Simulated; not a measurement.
# Mg2Sm2P2, PBE: a self-consistent calculation at fixed positions

Program: an electronic-structure code (development build), plane waves with its own PAW datasets. The cell is a known structure type with other elements put in, at an estimated volume. It was generated, and needn't be a real material.

## Input

Lengths are in Å, energies in eV and positions fractional. Keys for the starting density, mixing and convergence are left out.

```yaml
crystal:
  lattice:
    - [4.648117, 0.0, 0.0]
    - [0.0, 4.648117, 0.0]
    - [0.0, 0.0, 7.631982]
  atoms:
    - { symbol: Mg, position: [0.0, 0.0, 0.0] }
    - { symbol: Mg, position: [0.5, 0.5, 0.0] }
    - { symbol: Sm, position: [0.5, 0.0, 0.63839] }
    - { symbol: Sm, position: [0.0, 0.5, 0.36161] }
    - { symbol: P, position: [0.5, 0.0, 0.22429] }
    - { symbol: P, position: [0.0, 0.5, 0.77571] }
kpoints:
  mp_grid: { grid: [4, 4, 3], shift: [0.5, 0.5, 0.5] }
magnetization:
  spin_polarized: false
scf:
  occupations: { method: fermi_dirac }
  lower_state_search: "off"
hamiltonian:
  pseudopotentials: { kind: paw }
  xc: pbe
basis:
  ecutwfc: 420
```

## Result

- Free energy: -21841.9767 eV per cell, -3640.3295 eV per atom (its zero depends on the PAW datasets)
- Energy extrapolated to zero smearing: -21841.0569 eV per cell
- Valence electrons: 62
- k-points at the start of the run: 6
- Spin: not polarised

Electrons near each atom are the smooth valence density's integral over a sphere (radii in Å: Mg 1.40, Sm 1.40, P 1.39). The spheres may overlap, only waves up to 11 Å⁻¹ are summed, and the values aren't ionic charges.

| Atom | Electrons |
|---|---|
| Mg 1 | 8.83 |
| Mg 2 | 8.83 |
| Sm 3 | 13.63 |
| Sm 4 | 13.63 |
| P 5 | 4.25 |
| P 6 | 4.25 |

Long-wave Fourier components of the smooth valence density, as its integral over the cell times exp(-iG·r), in electrons:

| h k l | d, Å | Re | Im |
|---|---|---|---|
| 0 0 1 | 7.632 | 1.53 | 0.00 |
| 0 1 1 | 3.970 | 0.00 | 10.9 |
| 0 1 -1 | 3.970 | 0.00 | -10.9 |
| 1 0 1 | 3.970 | 0.00 | -10.9 |
| 1 0 -1 | 3.970 | 0.00 | 10.9 |
| 0 0 2 | 3.816 | 6.97 | 0.00 |
| 1 1 0 | 3.287 | -8.39 | 0.00 |
| 1 -1 0 | 3.287 | -8.39 | 0.00 |
| 1 1 1 | 3.019 | 24.8 | 0.00 |
| 1 1 -1 | 3.019 | 24.8 | 0.00 |
| 1 -1 1 | 3.019 | 24.8 | 0.00 |
| 1 -1 -1 | 3.019 | 24.8 | 0.00 |
| 0 1 2 | 2.949 | 0.00 | -18.0 |
| 0 1 -2 | 2.949 | 0.00 | 18.0 |

This state isn't known to be the ground state.
